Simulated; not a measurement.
# CuCdF3, a composed functional: a self-consistent calculation at fixed positions

Program: an electronic-structure code (development build), plane waves with its own PAW datasets. The cell is a known structure type with other elements put in, then strained and with its atoms displaced. It was generated, and needn't be a real material.

## Input

Lengths are in Å, energies in eV and positions fractional. Keys for the starting density, mixing and convergence are left out.

```yaml
crystal:
  lattice:
    - [4.016661, 0.02434, -0.041889]
    - [0.02434, 3.967438, 0.008987]
    - [-0.041889, 0.008987, 3.935727]
  atoms:
    - { symbol: Cu, position: [0.002036, 0.004535, 0.003585] }
    - { symbol: Cd, position: [0.49287, 0.505687, 0.495423] }
    - { symbol: F, position: [0.993187, 0.506507, 0.503426] }
    - { symbol: F, position: [0.488516, 0.994222, 0.502122] }
    - { symbol: F, position: [0.493565, 0.501173, 0.99544] }
kpoints:
  mp_grid: { grid: [5, 5, 5], shift: [0.0, 0.0, 0.0] }
magnetization:
  spin_polarized: false
scf:
  occupations: { method: fermi_dirac }
  lower_state_search: "off"
hamiltonian:
  pseudopotentials: { kind: paw }
  xc:
    exchange: { pbe: { weight: 1.0, kappa: 0.668, mu: 0.1846 } }
    correlation: pbe
basis:
  ecutwfc: 420
```

## Result

- Free energy: -17242.5702 eV per cell, -3448.5140 eV per atom (its zero depends on the PAW datasets)
- Energy extrapolated to zero smearing: -17242.5526 eV per cell
- Valence electrons: 60
- k-points at the start of the run: 63
- Spin: not polarised

Electrons near each atom are the smooth valence density's integral over a sphere (radii in Å: Cu 1.40, Cd 1.40, F 0.96). The spheres may overlap, only waves up to 11 Å⁻¹ are summed, and the values aren't ionic charges.

| Atom | Electrons |
|---|---|
| Cu 1 | 17.72 |
| Cd 2 | 19.72 |
| F 3 | 6.76 |
| F 4 | 6.78 |
| F 5 | 6.79 |

Long-wave Fourier components of the smooth valence density, as its integral over the cell times exp(-iG·r), in electrons:

| h k l | d, Å | Re | Im |
|---|---|---|---|
| 1 0 0 | 4.016 | -5.74 | -1.34 |
| 0 1 0 | 3.967 | -5.72 | 0.61 |
| 0 0 1 | 3.935 | -5.70 | -0.42 |
| 1 0 -1 | 2.841 | 21.9 | 0.39 |
| 1 1 0 | 2.840 | 21.9 | -0.88 |
| 1 -1 0 | 2.805 | 21.7 | 0.87 |
| 0 1 1 | 2.800 | 21.7 | -1.37 |
| 0 1 -1 | 2.787 | 21.7 | -1.08 |
| 1 0 1 | 2.781 | 21.6 | 0.28 |
| 1 1 -1 | 2.315 | 15.6 | 0.66 |
| 1 -1 -1 | 2.304 | 15.5 | 0.72 |
| 1 1 1 | 2.290 | 15.4 | -0.60 |
| 1 -1 1 | 2.265 | 15.4 | -0.53 |
| 2 0 0 | 2.008 | 33.0 | 1.79 |

This state isn't known to be the ground state.
